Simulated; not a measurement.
# Y2O6Pb2, PBEsol: a self-consistent calculation at fixed positions

Program: an electronic-structure code (development build), plane waves with its own PAW datasets. The cell is a known structure type with other elements put in, then strained and with its atoms displaced. It was generated, and needn't be a real material.

## Input

Lengths are in Å, energies in eV and positions fractional. Keys for the starting density, mixing and convergence are left out.

```yaml
crystal:
  lattice:
    - [-3.012365, 4.303343, 3.08094]
    - [6.00626, 0.016421, -0.041255]
    - [3.035535, 4.196408, -2.908489]
  atoms:
    - { symbol: "Y", position: [0.251355, 0.987375, 0.26823] }
    - { symbol: "Y", position: [0.75486, 0.014675, 0.744272] }
    - { symbol: O, position: [0.192769, 0.483131, 0.722482] }
    - { symbol: O, position: [0.779346, 0.00433, 0.271961] }
    - { symbol: O, position: [0.786322, 0.505916, 0.286754] }
    - { symbol: O, position: [0.222457, 0.008547, 0.713735] }
    - { symbol: O, position: [0.688394, 0.442862, 0.8052] }
    - { symbol: O, position: [0.309217, 0.549645, 0.188837] }
    - { symbol: Pb, position: [0.49824, 0.490349, 0.515597] }
    - { symbol: Pb, position: [0.980842, 0.479937, 0.001308] }
kpoints:
  mp_grid: { grid: [4, 4, 4], shift: [0.5, 0.0, 0.5] }
magnetization:
  spin_polarized: false
scf:
  occupations: { method: fermi_dirac }
  lower_state_search: "off"
hamiltonian:
  pseudopotentials: { kind: paw }
  xc: pbesol
basis:
  ecutwfc: 420
```

## Result

- Free energy: -34463.9889 eV per cell, -3446.3989 eV per atom (its zero depends on the PAW datasets)
- Energy extrapolated to zero smearing: -34463.9197 eV per cell
- Valence electrons: 86
- k-points at the start of the run: 32
- Spin: not polarised

Electrons near each atom are the smooth valence density's integral over a sphere (radii in Å: Y 1.40, O 0.95, Pb 1.40). The spheres may overlap, only waves up to 11 Å⁻¹ are summed, and the values aren't ionic charges.

| Atom | Electrons |
|---|---|
| Y 1 | 8.53 |
| Y 2 | 8.53 |
| O 3 | 5.63 |
| O 4 | 5.66 |
| O 5 | 5.60 |
| O 6 | 5.62 |
| O 7 | 5.67 |
| O 8 | 5.57 |
| Pb 9 | 12.49 |
| Pb 10 | 12.51 |

Long-wave Fourier components of the smooth valence density, as its integral over the cell times exp(-iG·r), in electrons:

| h k l | d, Å | Re | Im |
|---|---|---|---|
| 1 0 0 | 4.967 | 1.17 | 1.29 |
| 0 1 1 | 4.918 | 1.02 | -1.60 |
| 1 -1 0 | 4.890 | -1.03 | -0.44 |
| 0 0 1 | 4.779 | -1.39 | 1.00 |
| 1 -1 -1 | 4.255 | -15.3 | 0.96 |
| 1 0 1 | 4.247 | 14.2 | 1.55 |
| 0 1 0 | 4.195 | -15.5 | -2.89 |
| 2 -1 0 | 3.045 | -17.8 | 0.19 |
| 1 1 1 | 3.035 | -15.9 | -0.99 |
| 1 -2 -1 | 3.003 | 16.1 | -1.65 |
| 1 0 -1 | 2.972 | 13.6 | 1.48 |
| 0 1 2 | 2.969 | -17.0 | 0.99 |
| 1 -1 1 | 2.937 | -15.9 | 2.33 |
| 2 0 1 | 2.598 | 13.4 | 2.74 |

This state isn't known to be the ground state.
